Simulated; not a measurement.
# Li4Mn2Si2O8, PBE: a self-consistent calculation at fixed positions

Program: an electronic-structure code (development build), plane waves with its own PAW datasets. The cell matches entry 2236685 of the Crystallography Open Database, at 1.040 times its volume per atom.

## Input

Lengths are in Å, energies in eV and positions fractional. Keys for the starting density, mixing and convergence are left out.

```yaml
crystal:
  lattice:
    - [6.397278, 0.0, 0.0]
    - [0.0, 5.4391, 0.0]
    - [0.0, 0.0, 5.03459]
  atoms:
    - { symbol: Li, position: [0.7503, 0.8312, 0.995] }
    - { symbol: Li, position: [0.7497, 0.1688, 0.495] }
    - { symbol: Li, position: [0.2497, 0.8312, 0.995] }
    - { symbol: Li, position: [0.2503, 0.1688, 0.495] }
    - { symbol: Mn, position: [0.5, 0.33172, 0.9968] }
    - { symbol: Mn, position: [0.0, 0.66828, 0.4968] }
    - { symbol: Si, position: [0.0, 0.3209, 0.9851] }
    - { symbol: Si, position: [0.5, 0.6791, 0.4851] }
    - { symbol: O, position: [0.5, 0.6868, 0.1569] }
    - { symbol: O, position: [0.0, 0.3132, 0.6569] }
    - { symbol: O, position: [0.5, 0.3867, 0.5804] }
    - { symbol: O, position: [0.0, 0.6133, 0.0804] }
    - { symbol: O, position: [0.7887, 0.1799, 0.0979] }
    - { symbol: O, position: [0.7113, 0.8201, 0.5979] }
    - { symbol: O, position: [0.2113, 0.1799, 0.0979] }
    - { symbol: O, position: [0.2887, 0.8201, 0.5979] }
kpoints:
  mp_grid: { grid: [3, 4, 4], shift: [0.0, 0.5, 0.0] }
magnetization:
  spin_polarized: false
scf:
  occupations: { method: fermi_dirac }
  lower_state_search: "off"
hamiltonian:
  pseudopotentials: { kind: paw }
  xc: pbe
basis:
  ecutwfc: 420
```

## Result

- Free energy: -14437.1596 eV per cell, -902.3225 eV per atom (its zero depends on the PAW datasets)
- Energy extrapolated to zero smearing: -14436.8629 eV per cell
- Valence electrons: 98
- k-points at the start of the run: 12
- Spin: not polarised

Electrons near each atom are the smooth valence density's integral over a sphere (radii in Å: Li 1.40, Mn 1.40, Si 1.40, O 0.95). The spheres may overlap, only waves up to 11 Å⁻¹ are summed, and the values aren't ionic charges.

| Atom | Electrons |
|---|---|
| Li 1 | 3.48 |
| Li 2 | 3.48 |
| Li 3 | 3.48 |
| Li 4 | 3.48 |
| Mn 5 | 14.32 |
| Mn 6 | 14.32 |
| Si 7 | 6.85 |
| Si 8 | 6.85 |
| O 9 | 5.81 |
| O 10 | 5.81 |
| O 11 | 5.78 |
| O 12 | 5.78 |
| O 13 | 5.80 |
| O 14 | 5.80 |
| O 15 | 5.80 |
| O 16 | 5.80 |

Long-wave Fourier components of the smooth valence density, as its integral over the cell times exp(-iG·r), in electrons:

| h k l | d, Å | Re | Im |
|---|---|---|---|
| 0 1 0 | 5.439 | -13.5 | 0.00 |
| 1 1 0 | 4.144 | 0.00 | 10.2 |
| 1 -1 0 | 4.144 | 0.00 | -10.2 |
| 1 0 1 | 3.956 | -12.9 | 0.60 |
| 1 0 -1 | 3.956 | -12.9 | -0.60 |
| 0 1 1 | 3.695 | 0.87 | -19.4 |
| 0 1 -1 | 3.695 | -0.87 | -19.4 |
| 1 1 1 | 3.200 | 6.99 | -0.55 |
| 1 1 -1 | 3.200 | 6.99 | 0.55 |
| 1 -1 1 | 3.200 | 6.99 | -0.55 |
| 1 -1 -1 | 3.200 | 6.99 | 0.55 |
| 2 0 0 | 3.199 | 17.9 | 0.00 |
| 2 1 0 | 2.757 | -30.2 | 0.00 |
| 2 -1 0 | 2.757 | -30.2 | 0.00 |

This state isn't known to be the ground state.
